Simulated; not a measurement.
# Zr2Ni4, r2SCAN +U: a self-consistent calculation at fixed positions

Program: an electronic-structure code (development build), plane waves with its own PAW datasets. The cell is a known structure type with other elements put in, at an estimated volume. It was generated, and needn't be a real material.

## Input

Lengths are in Å, energies in eV and positions fractional. Keys for the starting density, mixing and convergence are left out.

```yaml
crystal:
  lattice:
    - [0.0, 3.54068, 3.54068]
    - [3.54068, 0.0, 3.54068]
    - [3.54068, 3.54068, 0.0]
  atoms:
    - { symbol: Zr, position: [0.0, 0.0, 0.0], spin: 0.0 }
    - { symbol: Zr, position: [0.25, 0.25, 0.25], spin: 0.0 }
    - { symbol: Ni, position: [0.625, 0.625, 0.625], spin: 2.0 }
    - { symbol: Ni, position: [0.125, 0.625, 0.625], spin: 2.0 }
    - { symbol: Ni, position: [0.625, 0.625, 0.125], spin: 2.0 }
    - { symbol: Ni, position: [0.625, 0.125, 0.625], spin: 2.0 }
kpoints:
  mp_grid: { grid: [5, 5, 5], shift: [0.0, 0.0, 0.0] }
magnetization:
  spin_polarized: true
  magnetic_field: 2.13
scf:
  occupations: { method: fermi_dirac, width: 0.0759 }
hamiltonian:
  pseudopotentials: { kind: paw }
  xc: r2scan
  hubbard:
    projectors: all-electron-ortho-atomic
    sites: [{ species: Ni, l: d, u: 2.75, j: 0.68 }]
basis:
  ecutwfc: 500
```

## Result

- Free energy: -31769.2591 eV per cell, -5294.8765 eV per atom (its zero depends on the PAW datasets)
- Energy extrapolated to zero smearing: -31769.2155 eV per cell
- Valence electrons: 96
- k-points at the start of the run: 10
- Spin: collinear
- Total spin moment of the cell: about 0.8 μB

Electrons near each atom are the smooth valence density's integral over a sphere (radii in Å: Zr 1.40, Ni 1.38). The spheres may overlap, only waves up to 11 Å⁻¹ are summed, and the values aren't ionic charges. The spin moments are the program's own, from other spheres that don't overlap.

| Atom | Electrons | Spin moment, μB |
|---|---|---|
| Zr 1 | 9.83 | -0.13 |
| Zr 2 | 9.83 | -0.13 |
| Ni 3 | 17.83 | 0.39 |
| Ni 4 | 17.83 | 0.39 |
| Ni 5 | 17.83 | 0.39 |
| Ni 6 | 17.83 | 0.39 |

Long-wave Fourier components of the smooth valence density, as its integral over the cell times exp(-iG·r), in electrons:

| h k l | d, Å | Re | Im |
|---|---|---|---|
| 0 1 0 | 4.088 | -13.9 | 13.9 |
| 1 0 0 | 4.088 | -13.9 | 13.9 |
| 1 1 1 | 4.088 | -13.9 | -13.9 |
| 0 0 1 | 4.088 | -13.9 | 13.9 |
| 1 1 2 | 2.504 | 9.15 | 0.00 |
| 1 2 1 | 2.504 | 9.15 | 0.00 |
| 1 -1 0 | 2.504 | 9.15 | 0.00 |
| 2 1 1 | 2.504 | 9.15 | 0.00 |
| 0 1 -1 | 2.504 | 9.15 | 0.00 |
| 1 0 -1 | 2.504 | 9.15 | 0.00 |
| 0 1 2 | 2.135 | 19.2 | 19.2 |
| 0 2 1 | 2.135 | 19.2 | 19.2 |
| 1 0 2 | 2.135 | 19.2 | 19.2 |
| 1 1 -1 | 2.135 | 19.2 | -19.2 |

This state isn't known to be the ground state.
